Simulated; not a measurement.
# Nd5Co2B6, PBE: a self-consistent calculation at fixed positions

Program: an electronic-structure code (development build), plane waves with its own PAW datasets. The cell is a known structure type with other elements put in, then strained and with its atoms displaced. It was generated, and needn't be a real material.

## Input

Lengths are in Å, energies in eV and positions fractional. Keys for the starting density, mixing and convergence are left out.

```yaml
crystal:
  lattice:
    - [2.764408, 4.767752, -0.110953]
    - [-2.96076, 4.881117, -0.056048]
    - [-0.015848, -3.359058, 8.147349]
  atoms:
    - { symbol: Nd, position: [0.237813, 0.264231, 0.758715] }
    - { symbol: Nd, position: [0.742654, 0.752963, 0.23753] }
    - { symbol: Co, position: [0.106681, 0.110659, 0.334278] }
    - { symbol: Co, position: [0.892609, 0.870406, 0.668228] }
    - { symbol: B, position: [0.858144, 0.127159, 0.497786] }
    - { symbol: B, position: [0.500004, 0.860751, 0.495847] }
    - { symbol: B, position: [0.143697, 0.506848, 0.507101] }
    - { symbol: B, position: [0.139893, 0.849667, 0.498581] }
    - { symbol: B, position: [0.490329, 0.142616, 0.501375] }
    - { symbol: B, position: [0.855866, 0.503449, 0.498365] }
    - { symbol: Nd, position: [0.980451, 0.013359, 0.999554] }
    - { symbol: Nd, position: [0.417965, 0.411528, 0.249908] }
    - { symbol: Nd, position: [0.584906, 0.586926, 0.75209] }
kpoints:
  mp_grid: { grid: [4, 4, 3], shift: [0.5, 0.5, 0.5] }
magnetization:
  spin_polarized: false
scf:
  occupations: { method: fermi_dirac }
  lower_state_search: "off"
hamiltonian:
  pseudopotentials: { kind: paw }
  xc: pbe
basis:
  ecutwfc: 420
```

## Result

- Free energy: -47838.4735 eV per cell, -3679.8826 eV per atom (its zero depends on the PAW datasets)
- Energy extrapolated to zero smearing: -47837.1607 eV per cell
- Valence electrons: 122
- k-points at the start of the run: 24
- Spin: not polarised

Electrons near each atom are the smooth valence density's integral over a sphere (radii in Å: Nd 1.40, Co 1.39, B 1.15). The spheres may overlap, only waves up to 11 Å⁻¹ are summed, and the values aren't ionic charges.

| Atom | Electrons |
|---|---|
| Nd 1 | 11.64 |
| Nd 2 | 11.64 |
| Co 3 | 16.84 |
| Co 4 | 16.87 |
| B 5 | 3.05 |
| B 6 | 3.11 |
| B 7 | 3.13 |
| B 8 | 3.10 |
| B 9 | 3.11 |
| B 10 | 3.08 |
| Nd 11 | 11.61 |
| Nd 12 | 11.60 |
| Nd 13 | 11.62 |

Long-wave Fourier components of the smooth valence density, as its integral over the cell times exp(-iG·r), in electrons:

| h k l | d, Å | Re | Im |
|---|---|---|---|
| 0 0 1 | 8.087 | -18.3 | 0.17 |
| 0 1 0 | 4.906 | 15.2 | 0.74 |
| 1 1 -1 | 4.759 | 16.4 | 1.67 |
| 1 0 0 | 4.709 | 17.5 | 1.33 |
| 0 1 -1 | 4.631 | 5.99 | 0.86 |
| 1 0 -1 | 4.546 | 3.19 | 0.26 |
| 1 1 0 | 4.425 | 2.61 | 0.83 |
| 0 0 2 | 4.043 | -29.2 | 0.11 |
| 0 1 1 | 3.862 | -11.3 | -3.22 |
| 1 1 -2 | 3.840 | -10.0 | -1.87 |
| 1 0 1 | 3.717 | -10.2 | 2.66 |
| 1 0 -2 | 3.487 | -5.23 | 0.40 |
| 0 1 -2 | 3.486 | -5.25 | -2.27 |
| 1 1 1 | 3.360 | -4.58 | -1.53 |

This state isn't known to be the ground state.
